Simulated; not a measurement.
# Gd2Mn2Si2, PBE: a self-consistent calculation at fixed positions

Program: an electronic-structure code (development build), plane waves with its own PAW datasets. The cell is strained, with displaced atoms. It was generated, and needn't be a real material.

## Input

Lengths are in Å, energies in eV and positions fractional. Keys for the starting density, mixing and convergence are left out.

```yaml
crystal:
  lattice:
    - [4.072342, 0.011956, -0.005886]
    - [0.011956, 4.057545, 0.007092]
    - [-0.010495, 0.012644, 7.256071]
  atoms:
    - { symbol: Gd, position: [0.250473, 0.289526, 0.671118], spin: 7.0 }
    - { symbol: Gd, position: [0.725381, 0.753612, 0.347434], spin: 7.0 }
    - { symbol: Mn, position: [0.715246, 0.275844, 0.989428], spin: 4.5 }
    - { symbol: Mn, position: [0.245489, 0.825663, 0.019056], spin: 4.5 }
    - { symbol: Si, position: [0.313869, 0.24519, 0.251597] }
    - { symbol: Si, position: [0.751591, 0.732582, 0.751985] }
kpoints:
  mp_grid: { grid: [5, 5, 3], shift: [0.0, 0.0, 0.0] }
magnetization:
  spin_polarized: true
scf:
  occupations: { method: methfessel_paxton, width: 0.0114 }
hamiltonian:
  pseudopotentials: { kind: paw }
  xc: pbe
basis:
  ecutwfc: 420
```

## Result

- Free energy: -27735.5930 eV per cell, -4622.5988 eV per atom (its zero depends on the PAW datasets)
- Energy extrapolated to zero smearing: -27735.5930 eV per cell
- Valence electrons: 74
- k-points at the start of the run: 38
- Spin: collinear
- Total spin moment of the cell: about 15.1 μB

Electrons near each atom are the smooth valence density's integral over a sphere (radii in Å: Gd 1.40, Mn 1.40, Si 1.40). The spheres may overlap, only waves up to 11 Å⁻¹ are summed, and the values aren't ionic charges. The spin moments are the program's own, from other spheres that don't overlap.

| Atom | Electrons | Spin moment, μB |
|---|---|---|
| Gd 1 | 15.82 | 7.05 |
| Gd 2 | 15.83 | 7.01 |
| Mn 3 | 14.30 | -3.11 |
| Mn 4 | 14.25 | 3.19 |
| Si 5 | 3.50 | -0.02 |
| Si 6 | 3.43 | -0.02 |

Long-wave Fourier components of the smooth valence density, as its integral over the cell times exp(-iG·r), in electrons:

| h k l | d, Å | Re | Im |
|---|---|---|---|
| 0 0 1 | 7.256 | 10.9 | 0.25 |
| 1 0 0 | 4.072 | -5.19 | -0.28 |
| 0 1 0 | 4.058 | 0.51 | -0.81 |
| 0 0 2 | 3.628 | 8.28 | 0.12 |
| 1 0 -1 | 3.556 | -15.8 | -3.25 |
| 1 0 1 | 3.547 | 13.7 | 0.73 |
| 0 1 1 | 3.547 | 23.0 | -6.32 |
| 0 1 -1 | 3.536 | -13.9 | 1.29 |
| 1 1 0 | 2.883 | -2.30 | -2.37 |
| 1 -1 0 | 2.866 | 3.11 | -5.04 |
| 1 0 -2 | 2.713 | 19.3 | 3.61 |
| 0 1 2 | 2.709 | -9.16 | 1.52 |
| 1 0 2 | 2.705 | -21.2 | 0.23 |
| 0 1 -2 | 2.700 | 17.2 | -0.14 |

This state isn't known to be the ground state.
